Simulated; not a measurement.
# Fe2C2O6, PBE: a self-consistent calculation at fixed positions

Program: an electronic-structure code (development build), plane waves with its own PAW datasets. The cell is a slab in vacuum. It was generated, and needn't be a real material.

## Input

Lengths are in Å, energies in eV and positions fractional. Keys for the starting density, mixing and convergence are left out.

```yaml
crystal:
  lattice:
    - [4.458498, 0.0, 0.0]
    - [2.214973, -4.551941, 0.0]
    - [0.0, 0.0, 19.9128902]
  atoms:
    - { symbol: Fe, position: [0.32973, 0.199634, 0.5671366] }
    - { symbol: Fe, position: [0.639665, 0.585356, 0.47489062] }
    - { symbol: C, position: [0.295586, 0.272235, 0.42685918] }
    - { symbol: C, position: [0.979225, 0.893706, 0.52219602] }
    - { symbol: O, position: [0.119463, 0.337696, 0.47918492] }
    - { symbol: O, position: [0.571037, 0.276679, 0.42819575] }
    - { symbol: O, position: [0.567288, 0.440531, 0.56137874] }
    - { symbol: O, position: [0.155054, 0.832624, 0.46924828] }
    - { symbol: O, position: [0.7084, 0.889616, 0.5223322] }
    - { symbol: O, position: [0.100171, 0.955497, 0.57314082] }
kpoints:
  mp_grid: { grid: [5, 4, 1], shift: [0.0, 0.0, 0.0] }
magnetization:
  spin_polarized: false
scf:
  occupations: { method: fermi_dirac }
  lower_state_search: "off"
hamiltonian:
  pseudopotentials: { kind: paw }
  xc: pbe
efield:
  axis: 3
  dipole_correction: true
basis:
  ecutwfc: 420
```

## Result

- Free energy: -12857.2010 eV per cell, -1285.7201 eV per atom (its zero depends on the PAW datasets)
- Energy extrapolated to zero smearing: -12857.0505 eV per cell
- Valence electrons: 76
- k-points at the start of the run: 11
- Spin: not polarised

Electrons near each atom are the smooth valence density's integral over a sphere (radii in Å: Fe 1.40, C 1.06, O 0.95). The spheres may overlap, only waves up to 11 Å⁻¹ are summed, and the values aren't ionic charges.

| Atom | Electrons |
|---|---|
| Fe 1 | 15.95 |
| Fe 2 | 16.20 |
| C 3 | 5.33 |
| C 4 | 6.49 |
| O 5 | 6.01 |
| O 6 | 5.96 |
| O 7 | 5.49 |
| O 8 | 5.98 |
| O 9 | 6.12 |
| O 10 | 6.01 |

Long-wave Fourier components of the smooth valence density, as its integral over the cell times exp(-iG·r), in electrons:

| h k l | d, Å | Re | Im |
|---|---|---|---|
| 0 0 1 | 19.913 | -71.4 | 3.97 |
| 0 0 2 | 9.956 | 58.6 | -6.80 |
| 0 0 3 | 6.638 | -40.8 | 7.63 |
| 0 0 4 | 4.978 | 21.8 | -6.11 |
| 0 1 0 | 4.552 | -2.27 | -9.26 |
| 0 1 1 | 4.438 | 4.89 | 12.6 |
| 0 1 -1 | 4.438 | 0.35 | 2.32 |
| 0 1 2 | 4.140 | -7.92 | -11.9 |
| 0 1 -2 | 4.140 | 0.83 | 6.89 |
| 1 0 0 | 4.009 | -12.4 | -5.19 |
| 1 1 0 | 3.999 | -2.11 | -3.28 |
| 0 0 5 | 3.983 | -5.04 | 2.43 |
| 1 0 1 | 3.930 | 15.8 | 4.26 |
| 1 0 -1 | 3.930 | 6.93 | 3.77 |

This state isn't known to be the ground state.
